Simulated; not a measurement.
# CsCrF4, a composed functional +U: a self-consistent calculation at fixed positions

Program: an electronic-structure code (development build), plane waves with its own PAW datasets. The cell is a known structure type with other elements put in, at an estimated volume. It was generated, and needn't be a real material.

## Input

Lengths are in Å, energies in eV and positions fractional. Keys for the starting density, mixing and convergence are left out.

```yaml
crystal:
  lattice:
    - [3.69543465, 0.0, 0.0]
    - [0.0, 3.69543465, 0.0]
    - [0.0, 0.0, 6.36958967]
  atoms:
    - { symbol: Cs, position: [0.5, 0.5, 0.5] }
    - { symbol: Cr, position: [0.0, 0.0, 0.0] }
    - { symbol: F, position: [0.5, 0.0, 0.0] }
    - { symbol: F, position: [0.0, 0.5, 0.0] }
    - { symbol: F, position: [0.0, 0.0, 0.277] }
    - { symbol: F, position: [0.0, 0.0, 0.723] }
kpoints:
  mp_grid: { grid: [5, 5, 3], shift: [0.5, 0.5, 0.0] }
magnetization:
  spin_polarized: false
scf:
  occupations: { method: methfessel_paxton, width: 0.075 }
  lower_state_search: "off"
hamiltonian:
  pseudopotentials: { kind: paw }
  xc: { exchange: rpbe, correlation: pbe }
  hubbard:
    projectors: all-electron-ortho-atomic
    sites: [{ species: Cr, l: d, u_eff: 4.98 }]
basis:
  ecutwfc: 420
```

## Result

- Free energy: -12302.1656 eV per cell, -2050.3609 eV per atom (its zero depends on the PAW datasets)
- Energy extrapolated to zero smearing: -12302.1620 eV per cell
- Valence electrons: 51
- k-points at the start of the run: 12
- Spin: not polarised

Electrons near each atom are the smooth valence density's integral over a sphere (radii in Å: Cs 1.40, Cr 1.40, F 0.96). The spheres may overlap, only waves up to 11 Å⁻¹ are summed, and the values aren't ionic charges.

| Atom | Electrons |
|---|---|
| Cs 1 | 6.75 |
| Cr 2 | 15.52 |
| F 3 | 6.84 |
| F 4 | 6.84 |
| F 5 | 6.80 |
| F 6 | 6.80 |

Eigenvalues of the Hubbard occupation matrices (for one spin):

- Cr 2 3d: 0.18 0.25 0.37 0.37 0.98

Long-wave Fourier components of the smooth valence density, as its integral over the cell times exp(-iG·r), in electrons:

| h k l | d, Å | Re | Im |
|---|---|---|---|
| 0 0 1 | 6.370 | 16.8 | 0.00 |
| 0 1 0 | 3.695 | 18.1 | 0.00 |
| 1 0 0 | 3.695 | 18.1 | 0.00 |
| 0 1 1 | 3.196 | 11.0 | 0.00 |
| 0 1 -1 | 3.196 | 11.0 | 0.00 |
| 1 0 1 | 3.196 | 11.0 | 0.00 |
| 1 0 -1 | 3.196 | 11.0 | 0.00 |
| 0 0 2 | 3.185 | 13.7 | 0.00 |
| 1 1 0 | 2.613 | 10.5 | 0.00 |
| 1 -1 0 | 2.613 | 10.5 | 0.00 |
| 1 1 1 | 2.417 | -4.97 | 0.00 |
| 1 1 -1 | 2.417 | -4.97 | 0.00 |
| 1 -1 1 | 2.417 | -4.97 | 0.00 |
| 1 -1 -1 | 2.417 | -4.97 | 0.00 |

A later search on this cell and these settings reached a lower state, so the state above isn't the ground state.
